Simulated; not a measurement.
# WC, r2SCAN: a self-consistent calculation at fixed positions

Program: an electronic-structure code (development build), plane waves with its own PAW datasets. The cell matches entry 2102292 of the Crystallography Open Database, at 1.047 times its volume per atom.

## Input

Lengths are in Å, energies in eV and positions fractional. Keys for the starting density, mixing and convergence are left out.

```yaml
crystal:
  lattice:
    - [2.94263187, 0.0, 0.0]
    - [-1.47131594, 2.54838906, 0.0]
    - [0.0, 0.0, 2.87480777]
  atoms:
    - { symbol: W, position: [0.0, 0.0, 0.0] }
    - { symbol: C, position: [0.66667, 0.33333, 0.5] }
kpoints:
  mp_grid: { grid: [7, 7, 6], shift: [0.0, 0.0, 0.5] }
magnetization:
  spin_polarized: false
scf:
  occupations: { method: fermi_dirac }
  lower_state_search: "off"
hamiltonian:
  pseudopotentials: { kind: paw }
  xc: r2scan
basis:
  ecutwfc: 500
```

## Result

- Free energy: -10649.2999 eV per cell, -5324.6499 eV per atom (its zero depends on the PAW datasets)
- Energy extrapolated to zero smearing: -10649.2957 eV per cell
- Valence electrons: 18
- k-points at the start of the run: 24
- Spin: not polarised

Electrons near each atom are the smooth valence density's integral over a sphere (radii in Å: W 1.40, C 1.06). The spheres may overlap, only waves up to 11 Å⁻¹ are summed, and the values aren't ionic charges.

| Atom | Electrons |
|---|---|
| W 1 | 12.82 |
| C 2 | 4.03 |

Long-wave Fourier components of the smooth valence density, as its integral over the cell times exp(-iG·r), in electrons:

| h k l | d, Å | Re | Im |
|---|---|---|---|
| 0 0 1 | 2.875 | 4.69 | 0.00 |
| 0 1 0 | 2.548 | 4.93 | -1.64 |
| 1 0 0 | 2.548 | 4.93 | 1.64 |
| 1 -1 0 | 2.548 | 4.93 | -1.64 |
| 0 1 1 | 1.907 | 4.03 | 0.95 |
| 0 1 -1 | 1.907 | 4.03 | 0.95 |
| 1 0 1 | 1.907 | 4.03 | -0.95 |
| 1 0 -1 | 1.907 | 4.03 | -0.95 |
| 1 -1 1 | 1.907 | 4.03 | 0.95 |
| 1 -1 -1 | 1.907 | 4.03 | 0.95 |
| 1 1 0 | 1.471 | 2.15 | 0.00 |
| 1 -2 0 | 1.471 | 2.15 | 0.00 |
| 2 -1 0 | 1.471 | 2.15 | 0.00 |
| 0 0 2 | 1.437 | 1.96 | 0.00 |

This state isn't known to be the ground state.
